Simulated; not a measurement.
# LaTe, a composed functional with spin-orbit coupling: a self-consistent calculation at fixed positions

Program: an electronic-structure code (development build), plane waves with its own PAW datasets. The cell is a known structure type with other elements put in, at an estimated volume. It was generated, and needn't be a real material.

## Input

Lengths are in Å, energies in eV and positions fractional. Keys for the starting density, mixing and convergence are left out.

```yaml
crystal:
  lattice:
    - [0.0, 3.353839, 3.353839]
    - [3.353839, 0.0, 3.353839]
    - [3.353839, 3.353839, 0.0]
  atoms:
    - { symbol: La, position: [0.0, 0.0, 0.0] }
    - { symbol: Te, position: [0.5, 0.5, 0.5] }
kpoints:
  mp_grid: { grid: [3, 3, 3], shift: [0, 0, 0] }
magnetization:
  noncollinear: true
  spin_orbit: true
scf:
  occupations: { method: cold, width: 0.0145 }
hamiltonian:
  pseudopotentials: { kind: paw_fr }
  xc:
    exchange: pbe
    correlation: pbe
    exx: [{ coeff: 0.218, omega: 0.981 }, { coeff: 0.049 }]
basis:
  ecutwfc: 420
```

## Result

The hybrid ran on the mesh above. Its free energy and density were then corrected to a 5×5×5 mesh, by adding the change that a PBE run showed between the two meshes.

- Free energy: -13237.8371 eV per cell, -6618.9186 eV per atom (its zero depends on the PAW datasets)
- Valence electrons: 27
- k-points at the start of the run: 4
- Spin: spinor wavefunctions, with every site's spin moment under 0.01 μB

Electrons near each atom are the smooth valence density's integral over a sphere (radii in Å: La 1.40, Te 1.40). The spheres may overlap, only waves up to 11 Å⁻¹ are summed, and the values aren't ionic charges.

| Atom | Electrons |
|---|---|
| La 1 | 8.10 |
| Te 2 | 14.18 |

Long-wave Fourier components of the smooth valence density, as its integral over the cell times exp(-iG·r), in electrons:

| h k l | d, Å | Re | Im |
|---|---|---|---|
| 0 0 1 | 3.873 | -5.77 | 0.00 |
| 0 1 0 | 3.873 | -5.77 | 0.00 |
| 1 0 0 | 3.873 | -5.77 | 0.00 |
| 1 1 1 | 3.873 | -5.77 | 0.00 |
| 0 1 1 | 3.354 | 14.9 | 0.00 |
| 1 0 1 | 3.354 | 14.9 | 0.00 |
| 1 1 0 | 3.354 | 14.9 | 0.00 |
| 0 1 -1 | 2.372 | 9.81 | 0.00 |
| 1 0 -1 | 2.372 | 9.81 | 0.00 |
| 1 1 2 | 2.372 | 9.81 | 0.00 |
| 1 2 1 | 2.372 | 9.81 | 0.00 |
| 1 -1 0 | 2.372 | 9.81 | 0.00 |
| 2 1 1 | 2.372 | 9.81 | 0.00 |
| 0 1 2 | 2.022 | -4.50 | 0.00 |

A later search on this cell and these settings reached a lower state, so the state above isn't the ground state.
